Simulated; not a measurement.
# NaOCN, PBE: a self-consistent calculation at fixed positions

Program: an electronic-structure code (development build), plane waves with its own PAW datasets. The cell is strained, with displaced atoms. It was generated, and needn't be a real material.

## Input

Lengths are in Å, energies in eV and positions fractional. Keys for the starting density, mixing and convergence are left out.

```yaml
crystal:
  lattice:
    - [1.231686, -3.289952, 0.009094]
    - [-0.061982, 1.830725, -2.907678]
    - [4.163591, 3.182975, 0.035313]
  atoms:
    - { symbol: Na, position: [0.485808, 0.48923, 0.498549] }
    - { symbol: O, position: [0.903922, 0.065991, 0.747056] }
    - { symbol: C, position: [0.012861, 0.027631, 0.976938] }
    - { symbol: "N", position: [0.088983, 0.912398, 0.225621] }
kpoints:
  mp_grid: { grid: [6, 6, 4], shift: [0.0, 0.5, 0.0] }
magnetization:
  spin_polarized: false
scf:
  occupations: { method: fermi_dirac }
  lower_state_search: "off"
hamiltonian:
  pseudopotentials: { kind: paw }
  xc: pbe
basis:
  ecutwfc: 420
```

## Result

- Free energy: -2689.5384 eV per cell, -672.3846 eV per atom (its zero depends on the PAW datasets)
- Energy extrapolated to zero smearing: -2689.5384 eV per cell
- Valence electrons: 24
- k-points at the start of the run: 72
- Spin: not polarised

Electrons near each atom are the smooth valence density's integral over a sphere (radii in Å: Na 1.40, O 0.95, C 1.06, N 1.02). The spheres may overlap, only waves up to 11 Å⁻¹ are summed, and the values aren't ionic charges.

| Atom | Electrons |
|---|---|
| Na 1 | 8.44 |
| O 2 | 6.15 |
| C 3 | 5.78 |
| N 4 | 5.26 |

Long-wave Fourier components of the smooth valence density, as its integral over the cell times exp(-iG·r), in electrons:

| h k l | d, Å | Re | Im |
|---|---|---|---|
| 0 0 1 | 4.925 | -4.21 | 1.23 |
| 1 0 0 | 2.985 | 2.06 | -0.08 |
| 1 -1 -1 | 2.927 | 2.39 | -1.54 |
| 0 1 0 | 2.908 | 2.34 | -0.79 |
| 1 -1 0 | 2.834 | 12.2 | 1.02 |
| 1 0 -1 | 2.764 | 12.7 | -0.99 |
| 0 1 1 | 2.741 | 12.0 | 1.88 |
| 0 0 2 | 2.462 | 1.10 | -0.59 |
| 1 0 1 | 2.384 | 4.26 | 1.22 |
| 0 1 -1 | 2.319 | 4.79 | -0.97 |
| 1 -1 -2 | 2.286 | 4.89 | -0.71 |
| 1 -1 1 | 2.158 | -9.15 | 0.46 |
| 0 1 2 | 2.084 | -8.70 | -0.81 |
| 1 0 -2 | 2.076 | -8.44 | -0.86 |

This state isn't known to be the ground state.
